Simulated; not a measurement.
# Na2Ge2Al2, r2SCAN with spin-orbit coupling: a self-consistent calculation at fixed positions

Program: an electronic-structure code (development build), plane waves with its own PAW datasets. The cell is strained, with displaced atoms. It was generated, and needn't be a real material.

## Input

Lengths are in Å, energies in eV and positions fractional. Keys for the starting density, mixing and convergence are left out.

```yaml
crystal:
  lattice:
    - [4.121718, -0.006947, -0.0058]
    - [-0.006947, 4.140448, 0.009978]
    - [-0.010345, 0.017797, 7.357023]
  atoms:
    - { symbol: Na, position: [0.218143, 0.324787, 0.577804] }
    - { symbol: Na, position: [0.762456, 0.743923, 0.354007] }
    - { symbol: Ge, position: [0.303731, 0.311301, 0.264215] }
    - { symbol: Ge, position: [0.746662, 0.792233, 0.818706] }
    - { symbol: Al, position: [0.788128, 0.274734, 0.98311] }
    - { symbol: Al, position: [0.231035, 0.707712, 0.979865] }
kpoints:
  mp_grid: { grid: [5, 4, 3], shift: [0.0, 0.5, 0.0] }
magnetization:
  noncollinear: true
  spin_orbit: true
scf:
  occupations: { method: cold, width: 0.0366 }
hamiltonian:
  pseudopotentials: { kind: paw_fr }
  xc: r2scan
basis:
  ecutwfc: 500
```

## Result

- Free energy: -12657.1737 eV per cell, -2109.5290 eV per atom (its zero depends on the PAW datasets)
- Energy extrapolated to zero smearing: -12657.1739 eV per cell
- Valence electrons: 52
- k-points at the start of the run: 30
- Spin: spinor wavefunctions, with every site's spin moment under 0.01 μB

Electrons near each atom are the smooth valence density's integral over a sphere (radii in Å: Na 1.40, Ge 1.40, Al 1.40). The spheres may overlap, only waves up to 11 Å⁻¹ are summed, and the values aren't ionic charges.

| Atom | Electrons |
|---|---|
| Na 1 | 8.39 |
| Na 2 | 8.33 |
| Ge 3 | 12.95 |
| Ge 4 | 13.34 |
| Al 5 | 2.16 |
| Al 6 | 2.20 |

Long-wave Fourier components of the smooth valence density, as the integral over the cell of the density times exp(-iG·r), in electrons:

| h k l | d, Å | Re | Im |
|---|---|---|---|
| 0 0 1 | 7.357 | -3.60 | -3.42 |
| 0 1 0 | 4.140 | -5.45 | 1.28 |
| 1 0 0 | 4.122 | -1.50 | 0.74 |
| 0 0 2 | 3.679 | -13.8 | 11.6 |
| 0 1 1 | 3.616 | -6.61 | 11.7 |
| 0 1 -1 | 3.601 | 14.9 | 1.22 |
| 1 0 -1 | 3.600 | 9.95 | 3.61 |
| 1 0 1 | 3.591 | -12.0 | 10.8 |
| 1 -1 0 | 2.926 | 29.6 | 6.61 |
| 1 1 0 | 2.916 | -28.6 | 10.7 |
| 0 1 2 | 2.756 | -16.1 | 1.06 |
| 1 0 -2 | 2.748 | 20.6 | -1.44 |
| 0 1 -2 | 2.743 | 16.3 | -5.69 |
| 1 0 2 | 2.741 | -13.0 | -3.85 |

This state isn't known to be the ground state.
